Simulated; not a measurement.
# Pd2Ca, PBE: a self-consistent calculation at fixed positions

Program: an electronic-structure code (development build), plane waves with its own PAW datasets. The cell is strained, with displaced atoms. It was generated, and needn't be a real material.

## Input

Lengths are in Å, energies in eV and positions fractional. Keys for the starting density, mixing and convergence are left out.

```yaml
crystal:
  lattice:
    - [-0.036749, 4.147207, -0.046092]
    - [4.160497, -0.036749, 0.141853]
    - [1.896726, 2.108889, -4.809431]
  atoms:
    - { symbol: Pd, position: [0.758682, 0.265228, 0.485854] }
    - { symbol: Pd, position: [0.227367, 0.759187, 0.504688] }
    - { symbol: Ca, position: [0.966715, 0.98474, 0.010322] }
kpoints:
  mp_grid: { grid: [5, 5, 4], shift: [0.5, 0.5, 0.0] }
magnetization:
  spin_polarized: false
scf:
  occupations: { method: fermi_dirac, width: 0.1483 }
  lower_state_search: "off"
hamiltonian:
  pseudopotentials: { kind: paw }
  xc: pbe
basis:
  ecutwfc: 420
```

## Result

- Free energy: -15763.1718 eV per cell, -5254.3906 eV per atom (its zero depends on the PAW datasets)
- Energy extrapolated to zero smearing: -15763.1071 eV per cell
- Valence electrons: 46
- k-points at the start of the run: 51
- Spin: not polarised

Electrons near each atom are the smooth valence density's integral over a sphere (radii in Å: Pd 1.40, Ca 1.40). The spheres may overlap, only waves up to 11 Å⁻¹ are summed, and the values aren't ionic charges.

| Atom | Electrons |
|---|---|
| Pd 1 | 17.07 |
| Pd 2 | 17.07 |
| Ca 3 | 8.35 |

Long-wave Fourier components of the smooth valence density, as its integral over the cell times exp(-iG·r), in electrons:

| h k l | d, Å | Re | Im |
|---|---|---|---|
| 0 0 1 | 4.848 | -22.8 | -1.41 |
| 0 1 0 | 3.915 | 6.17 | 0.69 |
| 1 0 1 | 3.842 | 5.51 | 0.87 |
| 1 0 0 | 3.783 | 9.10 | 1.48 |
| 0 1 1 | 3.727 | 5.39 | 0.25 |
| 1 -1 0 | 2.959 | -17.2 | -2.13 |
| 1 1 1 | 2.910 | -17.3 | 1.39 |
| 0 1 -1 | 2.639 | 6.51 | 0.62 |
| 1 -1 1 | 2.600 | 25.2 | 3.32 |
| 1 0 2 | 2.576 | 4.43 | 0.34 |
| 1 1 0 | 2.532 | 24.4 | 0.79 |
| 1 0 -1 | 2.523 | 1.45 | 1.24 |
| 0 1 2 | 2.471 | 6.55 | -0.20 |
| 1 1 2 | 2.460 | 23.9 | 1.35 |

This state isn't known to be the ground state.
